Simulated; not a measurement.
# B2Fe2H, PBE: a self-consistent calculation at fixed positions

Program: an electronic-structure code (development build), plane waves with its own PAW datasets. The cell is a known structure type with other elements put in, at an estimated volume. It was generated, and needn't be a real material.

## Input

Lengths are in Å, energies in eV and positions fractional. Keys for the starting density, mixing and convergence are left out.

```yaml
crystal:
  lattice:
    - [0.0, 3.09446, 0.0]
    - [3.09446, 0.0, 0.0]
    - [1.54723, 1.54723, -4.131962]
  atoms:
    - { symbol: B, position: [0.378, 0.378, 0.244] }
    - { symbol: B, position: [0.622, 0.622, 0.756] }
    - { symbol: Fe, position: [0.75, 0.25, 0.5] }
    - { symbol: Fe, position: [0.25, 0.75, 0.5] }
    - { symbol: H, position: [0.0, 0.0, 0.0] }
kpoints:
  mp_grid: { grid: [6, 6, 4], shift: [0.0, 0.0, 0.5] }
magnetization:
  spin_polarized: false
scf:
  occupations: { method: fermi_dirac, width: 0.0849 }
  lower_state_search: "off"
hamiltonian:
  pseudopotentials: { kind: paw }
  xc: pbe
basis:
  ecutwfc: 420
```

## Result

- Free energy: -9283.2239 eV per cell, -1856.6448 eV per atom (its zero depends on the PAW datasets)
- Energy extrapolated to zero smearing: -9283.1690 eV per cell
- Valence electrons: 39
- k-points at the start of the run: 42
- Spin: not polarised

Electrons near each atom are the smooth valence density's integral over a sphere (radii in Å: B 1.15, Fe 1.40, H 0.66). The spheres may overlap, only waves up to 11 Å⁻¹ are summed, and the values aren't ionic charges.

| Atom | Electrons |
|---|---|
| B 1 | 3.57 |
| B 2 | 3.57 |
| Fe 3 | 17.64 |
| Fe 4 | 17.64 |
| H 5 | 0.40 |

Long-wave Fourier components of the smooth valence density, as its integral over the cell times exp(-iG·r), in electrons:

| h k l | d, Å | Re | Im |
|---|---|---|---|
| 0 0 1 | 4.132 | -25.7 | 0.00 |
| 0 1 0 | 2.898 | -1.39 | 0.00 |
| 0 1 1 | 2.898 | -1.39 | 0.00 |
| 1 0 0 | 2.898 | -1.39 | 0.00 |
| 1 0 1 | 2.898 | -1.39 | 0.00 |
| 1 1 1 | 2.188 | -16.5 | 0.00 |
| 1 -1 0 | 2.188 | -16.5 | 0.00 |
| 0 0 2 | 2.066 | 16.5 | 0.00 |
| 0 1 2 | 2.058 | 1.25 | 0.00 |
| 0 1 -1 | 2.058 | 1.25 | 0.00 |
| 1 0 2 | 2.058 | 1.25 | 0.00 |
| 1 0 -1 | 2.058 | 1.25 | 0.00 |
| 1 1 0 | 1.934 | 16.4 | 0.00 |
| 1 1 2 | 1.934 | 16.4 | 0.00 |

This state isn't known to be the ground state.
